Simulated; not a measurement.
# ThCl6Cs2, r2SCAN: a self-consistent calculation at fixed positions

Program: an electronic-structure code (development build), plane waves with its own PAW datasets. The cell is strained, with displaced atoms. It was generated, and needn't be a real material.

## Input

Lengths are in Å, energies in eV and positions fractional. Keys for the starting density, mixing and convergence are left out.

```yaml
crystal:
  lattice:
    - [7.53505, 0.010905, 0.003451]
    - [-3.75808, 6.568734, -0.03009]
    - [0.002737, -0.025973, 5.955687]
  atoms:
    - { symbol: Th, position: [0.018387, 0.002945, 0.981583] }
    - { symbol: Cl, position: [0.184592, 0.829542, 0.26651] }
    - { symbol: Cl, position: [0.172546, 0.363705, 0.25557] }
    - { symbol: Cl, position: [0.640672, 0.835135, 0.259253] }
    - { symbol: Cl, position: [0.807381, 0.17254, 0.740443] }
    - { symbol: Cl, position: [0.353601, 0.170025, 0.744443] }
    - { symbol: Cl, position: [0.823702, 0.643273, 0.736328] }
    - { symbol: Cs, position: [0.327056, 0.669434, 0.747681] }
    - { symbol: Cs, position: [0.679434, 0.336757, 0.242012] }
kpoints:
  mp_grid: { grid: [3, 3, 3], shift: [0.0, 0.5, 0.5] }
magnetization:
  spin_polarized: false
scf:
  occupations: { method: fermi_dirac }
  lower_state_search: "off"
hamiltonian:
  pseudopotentials: { kind: paw }
  xc: r2scan
basis:
  ecutwfc: 500
```

## Result

- Free energy: -31139.1646 eV per cell, -3459.9072 eV per atom (its zero depends on the PAW datasets)
- Energy extrapolated to zero smearing: -31139.1646 eV per cell
- Valence electrons: 72
- k-points at the start of the run: 14
- Spin: not polarised

Electrons near each atom are the smooth valence density's integral over a sphere (radii in Å: Th 1.40, Cl 1.28, Cs 1.40). The spheres may overlap, only waves up to 11 Å⁻¹ are summed, and the values aren't ionic charges.

| Atom | Electrons |
|---|---|
| Th 1 | 8.34 |
| Cl 2 | 6.22 |
| Cl 3 | 6.21 |
| Cl 4 | 6.20 |
| Cl 5 | 6.21 |
| Cl 6 | 6.26 |
| Cl 7 | 6.22 |
| Cs 8 | 6.68 |
| Cs 9 | 6.68 |

Long-wave Fourier components of the smooth valence density, as its integral over the cell times exp(-iG·r), in electrons:

| h k l | d, Å | Re | Im |
|---|---|---|---|
| 0 1 0 | 6.574 | 6.09 | 0.05 |
| 1 0 0 | 6.546 | 5.32 | -0.77 |
| 1 -1 0 | 6.529 | 2.87 | -0.65 |
| 0 0 1 | 5.955 | 6.32 | 0.87 |
| 0 1 -1 | 4.433 | 4.97 | -1.84 |
| 1 0 -1 | 4.413 | 7.31 | -1.02 |
| 1 -1 1 | 4.411 | 8.97 | 0.47 |
| 1 0 1 | 4.397 | 4.68 | -0.18 |
| 0 1 1 | 4.395 | 7.27 | -0.01 |
| 1 -1 -1 | 4.389 | 3.80 | -1.71 |
| 1 1 0 | 3.793 | 5.12 | -0.87 |
| 1 -2 0 | 3.784 | 5.32 | -0.67 |
| 2 -1 0 | 3.768 | 5.41 | -1.95 |
| 0 2 0 | 3.287 | -9.00 | 0.23 |

This state isn't known to be the ground state.
